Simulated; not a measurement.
# Sr4Pd3In2, r2SCAN: a self-consistent calculation at fixed positions

Program: an electronic-structure code (development build), plane waves with its own PAW datasets. The cell is a crystal's, with a point defect. It was generated, and needn't be a real material.

## Input

Lengths are in Å, energies in eV and positions fractional. Keys for the starting density, mixing and convergence are left out.

```yaml
crystal:
  lattice:
    - [0.051423, 5.959245, 0.002852]
    - [5.23373, -2.934944, 0.002551]
    - [1.964212, 0.012924, -8.086868]
  atoms:
    - { symbol: Sr, position: [0.510582, 0.713705, 0.643021] }
    - { symbol: Sr, position: [0.785411, 0.292182, 0.855085] }
    - { symbol: Sr, position: [0.50184, 0.285894, 0.345638] }
    - { symbol: Sr, position: [0.212063, 0.706413, 0.145945] }
    - { symbol: Pd, position: [0.001658, 0.735217, 0.50579] }
    - { symbol: Pd, position: [0.733142, 0.743611, 0.992832] }
    - { symbol: Pd, position: [0.01275, 0.279461, 0.496625] }
    - { symbol: In, position: [0.152626, 0.99689, 0.750532] }
    - { symbol: In, position: [0.848613, 0.011783, 0.247433] }
kpoints:
  mp_grid: { grid: [4, 4, 3], shift: [0.5, 0.0, 0.5] }
magnetization:
  spin_polarized: false
scf:
  occupations: { method: fermi_dirac }
  lower_state_search: "off"
hamiltonian:
  pseudopotentials: { kind: paw }
  xc: r2scan
basis:
  ecutwfc: 500
```

## Result

- Free energy: -46406.8671 eV per cell, -5156.3186 eV per atom (its zero depends on the PAW datasets)
- Energy extrapolated to zero smearing: -46406.7809 eV per cell
- Valence electrons: 120
- k-points at the start of the run: 24
- Spin: not polarised

Electrons near each atom are the smooth valence density's integral over a sphere (radii in Å: Sr 1.40, Pd 1.40, In 1.40). The spheres may overlap, only waves up to 11 Å⁻¹ are summed, and the values aren't ionic charges.

| Atom | Electrons |
|---|---|
| Sr 1 | 8.05 |
| Sr 2 | 8.03 |
| Sr 3 | 8.04 |
| Sr 4 | 8.03 |
| Pd 5 | 17.29 |
| Pd 6 | 17.29 |
| Pd 7 | 17.28 |
| In 8 | 11.54 |
| In 9 | 11.53 |

Long-wave Fourier components of the smooth valence density, as its integral over the cell times exp(-iG·r), in electrons:

| h k l | d, Å | Re | Im |
|---|---|---|---|
| 0 0 1 | 8.088 | -16.4 | 0.62 |
| 1 0 0 | 5.186 | 30.4 | 14.6 |
| 0 1 0 | 5.111 | 9.08 | 15.1 |
| 1 -1 0 | 5.111 | 12.9 | 1.10 |
| 0 1 1 | 4.869 | 0.62 | 14.7 |
| 1 0 1 | 4.622 | -16.2 | 16.3 |
| 1 -1 -1 | 4.572 | 0.14 | -0.67 |
| 1 0 -1 | 4.148 | -25.8 | 15.1 |
| 1 -1 1 | 4.106 | 15.5 | 2.09 |
| 0 0 2 | 4.044 | 16.6 | 0.38 |
| 0 1 -1 | 3.924 | 5.71 | 13.2 |
| 0 1 2 | 3.612 | 0.81 | 14.4 |
| 1 0 2 | 3.390 | 6.48 | 10.9 |
| 1 -1 -2 | 3.372 | -5.77 | 0.75 |

This state isn't known to be the ground state.
